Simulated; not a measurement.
# Yb2Zn2Sn2, PBE: a self-consistent calculation at fixed positions

Program: an electronic-structure code (development build), plane waves with its own PAW datasets. The cell is strained, with displaced atoms. It was generated, and needn't be a real material.

## Input

Lengths are in Å, energies in eV and positions fractional. Keys for the starting density, mixing and convergence are left out.

```yaml
crystal:
  lattice:
    - [2.309921, 4.026088, 0.029414]
    - [-2.272179, 4.004298, 0.030479]
    - [-0.001713, 0.055607, 7.395912]
  atoms:
    - { symbol: Yb, position: [0.007427, 0.994044, 0.250117] }
    - { symbol: Yb, position: [0.999439, 0.001929, 0.755942] }
    - { symbol: Zn, position: [0.324777, 0.334818, 0.05717] }
    - { symbol: Zn, position: [0.672152, 0.660148, 0.562834] }
    - { symbol: Sn, position: [0.334299, 0.337119, 0.48242] }
    - { symbol: Sn, position: [0.665157, 0.669682, 0.977055] }
kpoints:
  mp_grid: { grid: [5, 5, 3], shift: [0.5, 0.5, 0.5] }
magnetization:
  spin_polarized: false
scf:
  occupations: { method: fermi_dirac }
  lower_state_search: "off"
hamiltonian:
  pseudopotentials: { kind: paw }
  xc: pbe
basis:
  ecutwfc: 420
```

## Result

- Free energy: -46279.6017 eV per cell, -7713.2670 eV per atom (its zero depends on the PAW datasets)
- Energy extrapolated to zero smearing: -46279.5214 eV per cell
- Valence electrons: 100
- k-points at the start of the run: 38
- Spin: not polarised

Electrons near each atom are the smooth valence density's integral over a sphere (radii in Å: Yb 1.40, Zn 1.40, Sn 1.40). The spheres may overlap, only waves up to 11 Å⁻¹ are summed, and the values aren't ionic charges.

| Atom | Electrons |
|---|---|
| Yb 1 | 22.05 |
| Yb 2 | 22.07 |
| Zn 3 | 11.28 |
| Zn 4 | 11.28 |
| Sn 5 | 12.39 |
| Sn 6 | 12.41 |

Long-wave Fourier components of the smooth valence density, as its integral over the cell times exp(-iG·r), in electrons:

| h k l | d, Å | Re | Im |
|---|---|---|---|
| 0 0 1 | 7.395 | 0.90 | 0.78 |
| 1 1 0 | 4.015 | 18.0 | -0.40 |
| 1 0 0 | 3.996 | 18.7 | -0.93 |
| 0 1 0 | 3.963 | 17.6 | 0.54 |
| 0 0 2 | 3.698 | -4.39 | -6.61 |
| 1 1 1 | 3.551 | 7.82 | -1.75 |
| 1 0 1 | 3.526 | -8.21 | 0.44 |
| 1 1 -1 | 3.506 | -7.91 | -1.26 |
| 1 0 -1 | 3.505 | 9.67 | 1.11 |
| 0 1 1 | 3.505 | -5.72 | 1.03 |
| 0 1 -1 | 3.482 | 8.07 | 1.70 |
| 1 1 2 | 2.740 | -44.2 | 5.64 |
| 1 0 2 | 2.723 | -43.6 | 4.44 |
| 0 1 2 | 2.714 | -44.2 | 4.20 |

This state isn't known to be the ground state.
